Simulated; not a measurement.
# Li, r2SCAN: a self-consistent calculation at fixed positions

Program: an electronic-structure code (development build), plane waves with its own PAW datasets. The cell matches entry 9011004 of the Crystallography Open Database, at 1.015 times its volume per atom.

## Input

Lengths are in Å, energies in eV and positions fractional. Keys for the starting density, mixing and convergence are left out.

```yaml
crystal:
  lattice:
    - [-1.7540503, 1.7540503, 1.7540503]
    - [1.7540503, -1.7540503, 1.7540503]
    - [1.7540503, 1.7540503, -1.7540503]
  atoms:
    - { symbol: Li, position: [0.0, 0.0, 0.0] }
kpoints:
  mp_grid: { grid: [7, 7, 7], shift: [0.5, 0.5, 0.5] }
magnetization:
  spin_polarized: false
scf:
  occupations: { method: fermi_dirac }
  lower_state_search: "off"
hamiltonian:
  pseudopotentials: { kind: paw }
  xc: r2scan
basis:
  ecutwfc: 500
```

## Result

- Free energy: -205.1224 eV per cell, -205.1224 eV per atom (its zero depends on the PAW datasets)
- Energy extrapolated to zero smearing: -205.1126 eV per cell
- Valence electrons: 3
- k-points at the start of the run: 20
- Spin: not polarised

Electrons near each atom are the smooth valence density's integral over a sphere (radii in Å: Li 1.40). The spheres may overlap, only waves up to 11 Å⁻¹ are summed, and the values aren't ionic charges.

| Atom | Electrons |
|---|---|
| Li 1 | 2.44 |

Long-wave Fourier components of the smooth valence density, as its integral over the cell times exp(-iG·r), in electrons:

| h k l | d, Å | Re | Im |
|---|---|---|---|
| 0 0 1 | 2.481 | 1.64 | 0.00 |
| 0 1 0 | 2.481 | 1.64 | 0.00 |
| 0 1 -1 | 2.481 | 1.64 | 0.00 |
| 1 0 0 | 2.481 | 1.64 | 0.00 |
| 1 0 -1 | 2.481 | 1.64 | 0.00 |
| 1 -1 0 | 2.481 | 1.64 | 0.00 |
| 1 1 -1 | 1.754 | 1.40 | 0.00 |
| 1 -1 1 | 1.754 | 1.40 | 0.00 |
| 1 -1 -1 | 1.754 | 1.40 | 0.00 |
| 0 1 1 | 1.432 | 1.19 | 0.00 |
| 0 1 -2 | 1.432 | 1.19 | 0.00 |
| 0 2 -1 | 1.432 | 1.19 | 0.00 |
| 1 0 1 | 1.432 | 1.19 | 0.00 |
| 1 0 -2 | 1.432 | 1.19 | 0.00 |

This state isn't known to be the ground state.
